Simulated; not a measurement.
# EuS2Rb, PBE with spin-orbit coupling: a self-consistent calculation at fixed positions

Program: an electronic-structure code (development build), plane waves with its own PAW datasets. The cell is a known structure type with other elements put in, at an estimated volume. It was generated, and needn't be a real material.

## Input

Lengths are in Å, energies in eV and positions fractional. Keys for the starting density, mixing and convergence are left out.

```yaml
crystal:
  lattice:
    - [2.044793, 3.541678, 0.0]
    - [-2.044793, 3.541678, 0.0]
    - [0.0, -2.361118, 7.800718]
  atoms:
    - { symbol: Eu, position: [0.5, 0.5, 0.5], spin: 7, spin_axis: [0.0, -0.2897, 0.95712] }
    - { symbol: S, position: [0.2303, 0.2303, 0.6909] }
    - { symbol: S, position: [0.7697, 0.7697, 0.3091] }
    - { symbol: Rb, position: [0.0, 0.0, 0.0] }
kpoints:
  mp_grid: { grid: [5, 5, 3], shift: [0.5, 0.5, 0.5] }
magnetization:
  noncollinear: true
  spin_orbit: true
scf:
  occupations: { method: fermi_dirac }
hamiltonian:
  pseudopotentials: { kind: paw_fr }
  xc: pbe
basis:
  ecutwfc: 420
```

## Result

- Free energy: -13854.2240 eV per cell, -3463.5560 eV per atom (its zero depends on the PAW datasets)
- Energy extrapolated to zero smearing: -13854.1583 eV per cell
- Valence electrons: 38
- k-points at the start of the run: 24
- Spin: spinor wavefunctions
- Total spin moment of the cell: about (0.0, 0.7, 5.9) μB

Electrons near each atom are the smooth valence density's integral over a sphere (radii in Å: Eu 1.40, S 1.32, Rb 1.40). The spheres may overlap, only waves up to 11 Å⁻¹ are summed, and the values aren't ionic charges. The spin moments are the program's own, under a smooth weight round each atom that overlaps its neighbours', so an atom can show some of a neighbour's spin and they needn't add up to the total.

| Atom | Electrons | Spin moment (x, y, z), μB |
|---|---|---|
| Eu 1 | 14.73 | 0.00, 0.69, 5.92 |
| S 2 | 5.35 | 0.00, -0.01, -0.12 |
| S 3 | 5.35 | 0.00, -0.01, -0.12 |
| Rb 4 | 7.47 | 0.00, 0.00, 0.00 |

Long-wave Fourier components of the smooth valence density, as its integral over the cell times exp(-iG·r), in electrons:

| h k l | d, Å | Re | Im |
|---|---|---|---|
| 0 0 1 | 7.801 | -11.5 | 0.00 |
| 0 0 2 | 3.900 | 11.4 | 0.00 |
| 0 1 0 | 3.502 | -5.01 | 0.00 |
| 1 0 0 | 3.502 | -5.01 | 0.00 |
| 1 1 -1 | 3.502 | -5.01 | 0.00 |
| 0 1 -1 | 3.390 | 9.14 | 0.00 |
| 1 0 -1 | 3.390 | 9.14 | 0.00 |
| 1 1 0 | 3.390 | 9.13 | 0.00 |
| 0 1 1 | 3.030 | 18.8 | 0.00 |
| 1 0 1 | 3.030 | 18.8 | 0.00 |
| 1 1 -2 | 3.030 | 18.8 | 0.00 |
| 0 1 -2 | 2.824 | -2.50 | 0.00 |
| 1 0 -2 | 2.824 | -2.50 | 0.00 |
| 1 1 1 | 2.824 | -2.49 | 0.00 |

This state isn't known to be the ground state.
